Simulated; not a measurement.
# O6ZrNa2H6, a composed functional: a self-consistent calculation at fixed positions

Program: an electronic-structure code (development build), plane waves with its own PAW datasets. The cell is a known structure type with other elements put in, then strained and with its atoms displaced. It was generated, and needn't be a real material.

## Input

Lengths are in Å, energies in eV and positions fractional. Keys for the starting density, mixing and convergence are left out.

```yaml
crystal:
  lattice:
    - [2.958805, 1.708977, 4.732456]
    - [-2.934304, 1.72259, 4.71195]
    - [0.02404, -3.450328, 4.729067]
  atoms:
    - { symbol: O, position: [0.598868, 0.878216, 0.274543] }
    - { symbol: O, position: [0.297688, 0.586009, 0.860399] }
    - { symbol: O, position: [0.868532, 0.277479, 0.583619] }
    - { symbol: O, position: [0.420186, 0.13421, 0.703731] }
    - { symbol: O, position: [0.707159, 0.392866, 0.152104] }
    - { symbol: O, position: [0.132222, 0.703337, 0.40191] }
    - { symbol: Zr, position: [0.509851, 0.498839, 0.488718] }
    - { symbol: Na, position: [0.82907, 0.816749, 0.840488] }
    - { symbol: Na, position: [0.176972, 0.165766, 0.164045] }
    - { symbol: H, position: [0.64372, 0.940629, 0.357382] }
    - { symbol: H, position: [0.360075, 0.636221, 0.947743] }
    - { symbol: H, position: [0.949152, 0.370115, 0.632281] }
    - { symbol: H, position: [0.377793, 0.049249, 0.632179] }
    - { symbol: H, position: [0.644054, 0.346, 0.070507] }
    - { symbol: H, position: [0.064319, 0.628394, 0.363516] }
kpoints:
  mp_grid: { grid: [4, 4, 4], shift: [0.0, 0.0, 0.5] }
magnetization:
  spin_polarized: false
scf:
  occupations: { method: cold, width: 0.013 }
  lower_state_search: "off"
hamiltonian:
  pseudopotentials: { kind: paw }
  xc: { exchange: pbe, correlation: lda }
basis:
  ecutwfc: 420
```

## Result

- Free energy: -10784.2385 eV per cell, -718.9492 eV per atom (its zero depends on the PAW datasets)
- Energy extrapolated to zero smearing: -10784.2385 eV per cell
- Valence electrons: 72
- k-points at the start of the run: 32
- Spin: not polarised

Electrons near each atom are the smooth valence density's integral over a sphere (radii in Å: O 0.95, Zr 1.40, Na 1.40, H 0.66). The spheres may overlap, only waves up to 11 Å⁻¹ are summed, and the values aren't ionic charges.

| Atom | Electrons |
|---|---|
| O 1 | 5.97 |
| O 2 | 5.93 |
| O 3 | 5.84 |
| O 4 | 5.94 |
| O 5 | 6.01 |
| O 6 | 6.00 |
| Zr 7 | 10.51 |
| Na 8 | 8.38 |
| Na 9 | 8.39 |
| H 10 | 1.24 |
| H 11 | 1.10 |
| H 12 | 0.86 |
| H 13 | 1.12 |
| H 14 | 1.21 |
| H 15 | 1.38 |

Long-wave Fourier components of the smooth valence density, as its integral over the cell times exp(-iG·r), in electrons:

| h k l | d, Å | Re | Im |
|---|---|---|---|
| 0 0 1 | 4.858 | -5.93 | -1.71 |
| 1 0 0 | 4.813 | -6.84 | 0.96 |
| 0 1 0 | 4.812 | -5.85 | -0.72 |
| 1 1 1 | 4.724 | -20.7 | -0.53 |
| 1 0 1 | 4.169 | 3.48 | -0.40 |
| 1 1 0 | 4.169 | 2.77 | 1.23 |
| 0 1 1 | 4.135 | 3.15 | 0.98 |
| 0 1 -1 | 2.979 | 6.61 | 1.21 |
| 1 0 -1 | 2.968 | 4.59 | -0.55 |
| 1 -1 0 | 2.946 | 4.88 | -0.54 |
| 1 1 2 | 2.926 | -4.19 | 0.28 |
| 2 1 1 | 2.918 | -2.78 | -0.61 |
| 1 2 1 | 2.905 | -2.99 | 1.28 |
| 1 1 -1 | 2.540 | 4.62 | 0.91 |

This state isn't known to be the ground state.
